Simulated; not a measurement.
# Ca3Li3Rb3, a composed functional: a self-consistent calculation at fixed positions

Program: an electronic-structure code (development build), plane waves with its own PAW datasets. The cell is a known structure type with other elements put in, at an estimated volume. It was generated, and needn't be a real material.

## Input

Lengths are in Å, energies in eV and positions fractional. Keys for the starting density, mixing and convergence are left out.

```yaml
crystal:
  lattice:
    - [2.627317, 4.550643, 0.0]
    - [-2.627317, 4.550643, 0.0]
    - [0.0, 0.0, 11.706554]
  atoms:
    - { symbol: Ca, position: [0.0, 0.0, 0.3342] }
    - { symbol: Ca, position: [0.0, 0.0, 0.6658] }
    - { symbol: Ca, position: [0.0, 0.0, 0.0] }
    - { symbol: Li, position: [0.6667, 0.6666, 0.208] }
    - { symbol: Li, position: [0.6666, 0.6667, 0.792] }
    - { symbol: Li, position: [0.3333, 0.3334, 0.5] }
    - { symbol: Rb, position: [0.3333, 0.3334, 0.1533] }
    - { symbol: Rb, position: [0.3334, 0.3333, 0.8467] }
    - { symbol: Rb, position: [0.6667, 0.6666, 0.5] }
kpoints:
  mp_grid: { grid: [4, 4, 2], shift: [0.0, 0.0, 0.0] }
magnetization:
  spin_polarized: false
scf:
  occupations: { method: gaussian, width: 0.2778 }
  lower_state_search: "off"
hamiltonian:
  pseudopotentials: { kind: paw }
  xc: { exchange: rpbe, correlation: pbe }
basis:
  ecutwfc: 420
```

## Result

- Free energy: -15896.2086 eV per cell, -1766.2454 eV per atom (its zero depends on the PAW datasets)
- Energy extrapolated to zero smearing: -15896.0204 eV per cell
- Valence electrons: 66
- k-points at the start of the run: 20
- Spin: not polarised

Electrons near each atom are the smooth valence density's integral over a sphere (radii in Å: Ca 1.40, Li 1.40, Rb 1.40). The spheres may overlap, only waves up to 11 Å⁻¹ are summed, and the values aren't ionic charges.

| Atom | Electrons |
|---|---|
| Ca 1 | 8.40 |
| Ca 2 | 8.40 |
| Ca 3 | 8.39 |
| Li 4 | 2.55 |
| Li 5 | 2.55 |
| Li 6 | 2.54 |
| Rb 7 | 7.54 |
| Rb 8 | 7.54 |
| Rb 9 | 7.55 |

Long-wave Fourier components of the smooth valence density, as its integral over the cell times exp(-iG·r), in electrons:

| h k l | d, Å | Re | Im |
|---|---|---|---|
| 0 0 1 | 11.707 | -0.30 | 0.00 |
| 0 0 2 | 5.853 | 0.35 | 0.00 |
| 0 1 0 | 4.551 | 9.37 | -3.18 |
| 1 0 0 | 4.551 | 9.38 | -3.18 |
| 1 1 0 | 4.551 | 9.38 | 3.18 |
| 0 1 1 | 4.242 | 0.06 | -7.68 |
| 0 1 -1 | 4.242 | 0.06 | -7.68 |
| 1 0 1 | 4.242 | 0.06 | -7.68 |
| 1 0 -1 | 4.242 | 0.06 | -7.68 |
| 1 1 1 | 4.242 | 0.06 | 7.68 |
| 1 1 -1 | 4.242 | 0.06 | 7.68 |
| 0 0 3 | 3.902 | -0.98 | 0.00 |
| 0 1 2 | 3.593 | 0.04 | 2.75 |
| 0 1 -2 | 3.593 | 0.04 | 2.75 |

This state isn't known to be the ground state.
